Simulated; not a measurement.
# Cl3Bi, a composed functional: a self-consistent calculation at fixed positions

Program: an electronic-structure code (development build), plane waves with its own PAW datasets. The cell is a known structure type with other elements put in, then strained and with its atoms displaced. It was generated, and needn't be a real material.

## Input

Lengths are in Å, energies in eV and positions fractional. Keys for the starting density, mixing and convergence are left out.

```yaml
crystal:
  lattice:
    - [0.006452, 3.62703, 3.628321]
    - [3.624142, 0.002789, 3.631983]
    - [3.628323, 3.634873, -0.001391]
  atoms:
    - { symbol: Cl, position: [0.196905, 0.337266, 0.222013] }
    - { symbol: Cl, position: [0.700961, 0.775868, 0.771898] }
    - { symbol: Bi, position: [0.010127, 0.008378, 0.970147] }
    - { symbol: Cl, position: [0.492602, 0.508882, 0.499305] }
kpoints:
  mp_grid: { grid: [4, 4, 4], shift: [0.5, 0.5, 0.5] }
magnetization:
  spin_polarized: false
scf:
  occupations: { method: fermi_dirac }
  lower_state_search: "off"
hamiltonian:
  pseudopotentials: { kind: paw }
  xc: { exchange: r2scan, correlation: pbe }
basis:
  ecutwfc: 500
```

## Result

- Free energy: -15662.4604 eV per cell, -3915.6151 eV per atom (its zero depends on the PAW datasets)
- Energy extrapolated to zero smearing: -15662.4602 eV per cell
- Valence electrons: 36
- k-points at the start of the run: 32
- Spin: not polarised

Electrons near each atom are the smooth valence density's integral over a sphere (radii in Å: Cl 1.28, Bi 1.40). The spheres may overlap, only waves up to 11 Å⁻¹ are summed, and the values aren't ionic charges.

| Atom | Electrons |
|---|---|
| Cl 1 | 6.17 |
| Cl 2 | 6.16 |
| Bi 3 | 12.22 |
| Cl 4 | 6.21 |

Long-wave Fourier components of the smooth valence density, as its integral over the cell times exp(-iG·r), in electrons:

| h k l | d, Å | Re | Im |
|---|---|---|---|
| 0 0 1 | 4.194 | 6.40 | 1.90 |
| 1 1 1 | 4.192 | 5.24 | 0.74 |
| 0 1 0 | 4.188 | 3.22 | 0.40 |
| 1 0 0 | 4.182 | 5.11 | -0.83 |
| 1 1 0 | 3.631 | 4.91 | -0.80 |
| 1 0 1 | 3.630 | 5.37 | -1.52 |
| 0 1 1 | 3.623 | 5.24 | 3.88 |
| 0 1 -1 | 2.569 | 13.7 | -3.59 |
| 1 1 2 | 2.568 | 14.4 | 1.69 |
| 1 2 1 | 2.565 | 14.1 | -1.97 |
| 2 1 1 | 2.565 | 14.3 | 1.79 |
| 1 0 -1 | 2.564 | 14.1 | 0.09 |
| 1 -1 0 | 2.560 | 13.2 | 3.52 |
| 1 0 2 | 2.191 | 2.08 | 1.08 |

This state isn't known to be the ground state.
